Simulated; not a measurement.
# Ba2YTaO6, r2SCAN: a self-consistent calculation at fixed positions

Program: an electronic-structure code (development build), plane waves with its own PAW datasets. The cell is a known structure type with other elements put in, then strained and with its atoms displaced. It was generated, and needn't be a real material.

## Input

Lengths are in Å, energies in eV and positions fractional. Keys for the starting density, mixing and convergence are left out.

```yaml
crystal:
  lattice:
    - [-0.029292, 4.272583, 4.310296]
    - [4.306444, -0.06098, 4.341984]
    - [4.30579, 4.303617, -0.060326]
  atoms:
    - { symbol: Ba, position: [0.21979, 0.206067, 0.27869] }
    - { symbol: Ba, position: [0.777042, 0.734899, 0.737419] }
    - { symbol: "Y", position: [0.472297, 0.510627, 0.535969] }
    - { symbol: Ta, position: [0.003689, 0.980737, 0.978656] }
    - { symbol: O, position: [0.764918, 0.263106, 0.19443] }
    - { symbol: O, position: [0.164631, 0.780898, 0.257339] }
    - { symbol: O, position: [0.240831, 0.756705, 0.763145] }
    - { symbol: O, position: [0.799254, 0.211219, 0.752204] }
    - { symbol: O, position: [0.236001, 0.224614, 0.752356] }
    - { symbol: O, position: [0.773472, 0.767505, 0.226791] }
kpoints:
  mp_grid: { grid: [4, 4, 4], shift: [0.5, 0.0, 0.5] }
magnetization:
  spin_polarized: false
scf:
  occupations: { method: fermi_dirac }
  lower_state_search: "off"
hamiltonian:
  pseudopotentials: { kind: paw }
  xc: r2scan
basis:
  ecutwfc: 500
```

## Result

- Free energy: -29161.4951 eV per cell, -2916.1495 eV per atom (its zero depends on the PAW datasets)
- Energy extrapolated to zero smearing: -29161.4951 eV per cell
- Valence electrons: 80
- k-points at the start of the run: 32
- Spin: not polarised

Electrons near each atom are the smooth valence density's integral over a sphere (radii in Å: Ba 1.40, Y 1.40, Ta 1.40, O 0.95). The spheres may overlap, only waves up to 11 Å⁻¹ are summed, and the values aren't ionic charges.

| Atom | Electrons |
|---|---|
| Ba 1 | 7.34 |
| Ba 2 | 7.34 |
| Y 3 | 8.95 |
| Ta 4 | 12.11 |
| O 5 | 5.64 |
| O 6 | 5.75 |
| O 7 | 5.86 |
| O 8 | 5.81 |
| O 9 | 5.71 |
| O 10 | 5.74 |

Long-wave Fourier components of the smooth valence density, as the integral over the cell of the density times exp(-iG·r), in electrons:

| h k l | d, Å | Re | Im |
|---|---|---|---|
| 0 1 0 | 5.038 | 6.48 | 1.88 |
| 0 0 1 | 5.036 | 3.23 | 3.35 |
| 1 0 0 | 4.989 | 10.8 | -1.00 |
| 1 1 1 | 4.944 | 5.03 | 3.04 |
| 1 1 0 | 4.356 | 16.0 | 0.16 |
| 0 1 1 | 4.321 | 14.9 | -1.20 |
| 1 0 1 | 4.318 | 16.3 | 1.89 |
| 0 1 -1 | 3.099 | 9.47 | 0.53 |
| 1 0 -1 | 3.078 | 8.66 | 4.95 |
| 1 -1 0 | 3.065 | 11.2 | -2.49 |
| 1 2 1 | 3.057 | 9.00 | 4.09 |
| 1 1 2 | 3.043 | 9.50 | -0.02 |
| 2 1 1 | 3.034 | 11.2 | 1.04 |
| 1 1 -1 | 2.641 | 1.19 | -1.90 |

This state isn't known to be the ground state.
